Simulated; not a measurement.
# TlSc3B, PBE: a self-consistent calculation at fixed positions

Program: an electronic-structure code (development build), plane waves with its own PAW datasets. The cell is strained, with displaced atoms. It was generated, and needn't be a real material.

## Input

Lengths are in Å, energies in eV and positions fractional. Keys for the starting density, mixing and convergence are left out.

```yaml
crystal:
  lattice:
    - [4.561753, 0.045908, -0.022237]
    - [0.045908, 4.566082, -0.019903]
    - [-0.022237, -0.019903, 4.619892]
  atoms:
    - { symbol: Tl, position: [0.985415, 0.977331, 0.023398] }
    - { symbol: Sc, position: [0.974876, 0.493166, 0.504517] }
    - { symbol: Sc, position: [0.479952, 0.005243, 0.539375] }
    - { symbol: Sc, position: [0.503638, 0.482613, 0.967062] }
    - { symbol: B, position: [0.465599, 0.495636, 0.507846] }
kpoints:
  mp_grid: { grid: [4, 4, 4], shift: [0.0, 0.0, 0.0] }
magnetization:
  spin_polarized: false
scf:
  occupations: { method: fermi_dirac }
  lower_state_search: "off"
hamiltonian:
  pseudopotentials: { kind: paw }
  xc: pbe
basis:
  ecutwfc: 420
```

## Result

- Free energy: -18008.8115 eV per cell, -3601.7623 eV per atom (its zero depends on the PAW datasets)
- Energy extrapolated to zero smearing: -18008.7424 eV per cell
- Valence electrons: 49
- k-points at the start of the run: 36
- Spin: not polarised

Electrons near each atom are the smooth valence density's integral over a sphere (radii in Å: Tl 1.40, Sc 1.40, B 1.15). The spheres may overlap, only waves up to 11 Å⁻¹ are summed, and the values aren't ionic charges.

| Atom | Electrons |
|---|---|
| Tl 1 | 11.44 |
| Sc 2 | 9.68 |
| Sc 3 | 9.68 |
| Sc 4 | 9.72 |
| B 5 | 3.04 |

Long-wave Fourier components of the smooth valence density, as its integral over the cell times exp(-iG·r), in electrons:

| h k l | d, Å | Re | Im |
|---|---|---|---|
| 0 0 1 | 4.620 | -1.01 | 2.76 |
| 0 1 0 | 4.565 | -1.04 | -0.24 |
| 1 0 0 | 4.561 | -1.01 | 0.83 |
| 1 0 -1 | 3.261 | 2.14 | 5.03 |
| 0 1 -1 | 3.261 | 2.42 | 2.08 |
| 1 1 0 | 3.259 | 2.47 | 0.81 |
| 0 1 1 | 3.233 | 3.14 | -0.25 |
| 1 0 1 | 3.230 | 2.62 | -3.07 |
| 1 -1 0 | 3.195 | 2.52 | -2.74 |
| 1 1 -1 | 2.680 | 21.0 | 4.35 |
| 1 1 1 | 2.647 | 21.2 | 2.04 |
| 1 -1 -1 | 2.628 | 20.7 | 1.41 |
| 1 -1 1 | 2.627 | 21.3 | -0.85 |
| 0 0 2 | 2.310 | 19.0 | -2.30 |

This state isn't known to be the ground state.
